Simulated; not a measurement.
# P2, r2SCAN: a self-consistent calculation at fixed positions

Program: an electronic-structure code (development build), plane waves with its own PAW datasets. The system is an isolated atom, molecule or cluster in a periodic box.

## Input

Lengths are in Å, energies in eV and positions fractional. Keys for the starting density, mixing and convergence are left out.

```yaml
crystal:
  lattice:
    - [9.937351, 0.0, 0.0]
    - [0.0, 9.937351, 0.0]
    - [0.0, 0.0, 9.937351]
  atoms:
    - { symbol: P, position: [0.5, 0.5, 0.395586444], spin: 1.0 }
    - { symbol: P, position: [0.5, 0.5, 0.604413556], spin: 1.0 }
kpoints:
  mp_grid: { grid: [1, 1, 1], shift: [0.0, 0.0, 0.0] }
magnetization:
  spin_polarized: true
scf:
  occupations: { method: fermi_dirac }
hamiltonian:
  pseudopotentials: { kind: paw }
  xc: r2scan
basis:
  ecutwfc: 500
```

## Result

- Free energy: -1515.9515 eV per cell, -757.9758 eV per atom (its zero depends on the PAW datasets)
- Energy extrapolated to zero smearing: -1515.9515 eV per cell
- Valence electrons: 10
- k-points at the start of the run: 1
- Spin: collinear, with every site's spin moment under 0.01 μB

Electrons near each atom are the smooth valence density's integral over a sphere (radii in Å: P 1.39). The spheres may overlap, only waves up to 11 Å⁻¹ are summed, and the values aren't ionic charges.

| Atom | Electrons |
|---|---|
| P 1 | 4.21 |
| P 2 | 4.21 |

Long-wave Fourier components of the smooth valence density, as its integral over the cell times exp(-iG·r), in electrons:

| h k l | d, Å | Re | Im |
|---|---|---|---|
| 0 0 1 | 9.937 | -7.23 | 0.00 |
| 0 1 0 | 9.937 | -9.04 | 0.00 |
| 1 0 0 | 9.937 | -9.04 | 0.00 |
| 0 1 1 | 7.027 | 6.53 | 0.00 |
| 0 1 -1 | 7.027 | 6.53 | 0.00 |
| 1 0 1 | 7.027 | 6.53 | 0.00 |
| 1 0 -1 | 7.027 | 6.53 | 0.00 |
| 1 1 0 | 7.027 | 8.18 | 0.00 |
| 1 -1 0 | 7.027 | 8.18 | 0.00 |
| 1 1 1 | 5.737 | -5.91 | 0.00 |
| 1 1 -1 | 5.737 | -5.91 | 0.00 |
| 1 -1 1 | 5.737 | -5.91 | 0.00 |
| 1 -1 -1 | 5.737 | -5.91 | 0.00 |
| 0 0 2 | 4.969 | 1.94 | 0.00 |

This state isn't known to be the ground state.
